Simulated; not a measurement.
# Sr4Cd2Na4, r2SCAN: a self-consistent calculation at fixed positions

Program: an electronic-structure code (development build), plane waves with its own PAW datasets. The cell is a known structure type with other elements put in, at an estimated volume. It was generated, and needn't be a real material.

## Input

Lengths are in Å, energies in eV and positions fractional. Keys for the starting density, mixing and convergence are left out.

```yaml
crystal:
  lattice:
    - [4.477293, 0.0, 0.0]
    - [2.238647, -8.511681, 0.0]
    - [0.0, 0.0, -7.642084]
  atoms:
    - { symbol: Sr, position: [0.29708, 0.40584, 0.39476] }
    - { symbol: Sr, position: [0.70292, 0.59416, 0.89476] }
    - { symbol: Sr, position: [0.46603, 0.06794, 0.73448] }
    - { symbol: Sr, position: [0.53397, 0.93206, 0.23448] }
    - { symbol: Cd, position: [0.09575, 0.8085, 0.57788] }
    - { symbol: Cd, position: [0.90425, 0.1915, 0.07788] }
    - { symbol: Na, position: [0.06294, 0.87412, 0.94128] }
    - { symbol: Na, position: [0.93706, 0.12588, 0.44128] }
    - { symbol: Na, position: [0.32509, 0.34982, 0.98596] }
    - { symbol: Na, position: [0.67491, 0.65018, 0.48596] }
kpoints:
  mp_grid: { grid: [4, 2, 3], shift: [0.5, 0.5, 0.0] }
magnetization:
  spin_polarized: false
scf:
  occupations: { method: fermi_dirac }
  lower_state_search: "off"
hamiltonian:
  pseudopotentials: { kind: paw }
  xc: r2scan
basis:
  ecutwfc: 500
```

## Result

- Free energy: -36707.8918 eV per cell, -3670.7892 eV per atom (its zero depends on the PAW datasets)
- Energy extrapolated to zero smearing: -36707.7586 eV per cell
- Valence electrons: 116
- k-points at the start of the run: 8
- Spin: not polarised

Electrons near each atom are the smooth valence density's integral over a sphere (radii in Å: Sr 1.40, Cd 1.40, Na 1.40). The spheres may overlap, only waves up to 11 Å⁻¹ are summed, and the values aren't ionic charges.

| Atom | Electrons |
|---|---|
| Sr 1 | 8.01 |
| Sr 2 | 8.01 |
| Sr 3 | 8.07 |
| Sr 4 | 8.07 |
| Cd 5 | 18.86 |
| Cd 6 | 18.86 |
| Na 7 | 8.51 |
| Na 8 | 8.51 |
| Na 9 | 8.49 |
| Na 10 | 8.49 |

Long-wave Fourier components of the smooth valence density, as its integral over the cell times exp(-iG·r), in electrons:

| h k l | d, Å | Re | Im |
|---|---|---|---|
| 0 1 0 | 8.512 | 17.1 | 0.00 |
| 0 1 1 | 5.686 | -17.5 | -24.2 |
| 0 1 -1 | 5.686 | 17.5 | -24.2 |
| 1 0 0 | 4.330 | 17.7 | 0.00 |
| 1 1 0 | 4.330 | 17.7 | 0.00 |
| 0 2 0 | 4.256 | -15.8 | 0.00 |
| 0 0 2 | 3.821 | 33.4 | -4.49 |
| 1 0 1 | 3.767 | 6.94 | 6.36 |
| 1 0 -1 | 3.767 | -6.94 | 6.36 |
| 1 1 1 | 3.767 | -6.95 | -6.37 |
| 1 1 -1 | 3.767 | 6.95 | -6.37 |
| 0 2 1 | 3.718 | -1.13 | 1.35 |
| 0 2 -1 | 3.718 | 1.13 | 1.35 |
| 1 2 0 | 3.515 | 11.7 | 0.00 |

This state isn't known to be the ground state.
